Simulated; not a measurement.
# EuAg4In8, PBE: a self-consistent calculation at fixed positions

Program: an electronic-structure code (development build), plane waves with its own PAW datasets. The cell is strained, with displaced atoms. It was generated, and needn't be a real material.

## Input

Lengths are in Å, energies in eV and positions fractional. Keys for the starting density, mixing and convergence are left out.

```yaml
crystal:
  lattice:
    - [0.088559, 0.105837, 5.52889]
    - [4.999493, -4.760205, 2.749729]
    - [4.854971, 4.704243, -2.598869]
  atoms:
    - { symbol: Eu, position: [0.014745, 0.986725, 0.00691] }
    - { symbol: Ag, position: [0.511703, 0.989118, 0.493557] }
    - { symbol: Ag, position: [0.500508, 0.51448, 0.01525] }
    - { symbol: Ag, position: [0.002982, 0.00883, 0.504425] }
    - { symbol: Ag, position: [0.975469, 0.510684, 0.987876] }
    - { symbol: In, position: [0.991746, 0.343803, 0.338321] }
    - { symbol: In, position: [0.329578, 0.657354, 0.345693] }
    - { symbol: In, position: [0.97633, 0.650015, 0.64605] }
    - { symbol: In, position: [0.675225, 0.362602, 0.656888] }
    - { symbol: In, position: [0.483932, 0.778381, 0.761482] }
    - { symbol: In, position: [0.280189, 0.213123, 0.787873] }
    - { symbol: In, position: [0.499123, 0.209806, 0.203278] }
    - { symbol: In, position: [0.690792, 0.81045, 0.230187] }
kpoints:
  mp_grid: { grid: [4, 3, 3], shift: [0.0, 0.5, 0.5] }
magnetization:
  spin_polarized: false
scf:
  occupations: { method: fermi_dirac }
  lower_state_search: "off"
hamiltonian:
  pseudopotentials: { kind: paw }
  xc: pbe
basis:
  ecutwfc: 420
```

## Result

- Free energy: -83904.2476 eV per cell, -6454.1729 eV per atom (its zero depends on the PAW datasets)
- Energy extrapolated to zero smearing: -83903.7852 eV per cell
- Valence electrons: 197
- k-points at the start of the run: 19
- Spin: not polarised

Electrons near each atom are the smooth valence density's integral over a sphere (radii in Å: Eu 1.40, Ag 1.40, In 1.40). The spheres may overlap, only waves up to 11 Å⁻¹ are summed, and the values aren't ionic charges.

| Atom | Electrons |
|---|---|
| Eu 1 | 14.77 |
| Ag 2 | 18.36 |
| Ag 3 | 18.24 |
| Ag 4 | 18.28 |
| Ag 5 | 18.26 |
| In 6 | 11.54 |
| In 7 | 11.58 |
| In 8 | 11.59 |
| In 9 | 11.56 |
| In 10 | 11.69 |
| In 11 | 11.60 |
| In 12 | 11.66 |
| In 13 | 11.71 |

Long-wave Fourier components of the smooth valence density, as its integral over the cell times exp(-iG·r), in electrons:

| h k l | d, Å | Re | Im |
|---|---|---|---|
| 0 1 0 | 6.905 | -0.27 | 4.51 |
| 0 0 1 | 6.820 | -2.83 | -1.52 |
| 0 1 1 | 4.925 | -35.9 | -4.47 |
| 1 1 0 | 4.884 | -3.03 | -7.89 |
| 1 0 0 | 4.865 | -2.33 | 2.74 |
| 0 1 -1 | 4.782 | -34.7 | 2.45 |
| 1 0 -1 | 4.754 | -2.20 | -6.24 |
| 1 1 -1 | 4.706 | -5.02 | 2.80 |
| 1 1 1 | 3.499 | 11.6 | -0.54 |
| 1 0 1 | 3.465 | 5.10 | 2.04 |
| 1 2 0 | 3.460 | 3.85 | 4.27 |
| 0 2 0 | 3.453 | 25.8 | -0.93 |
| 1 -1 0 | 3.439 | 4.29 | -0.10 |
| 1 -1 -1 | 3.424 | 3.69 | -7.90 |

This state isn't known to be the ground state.
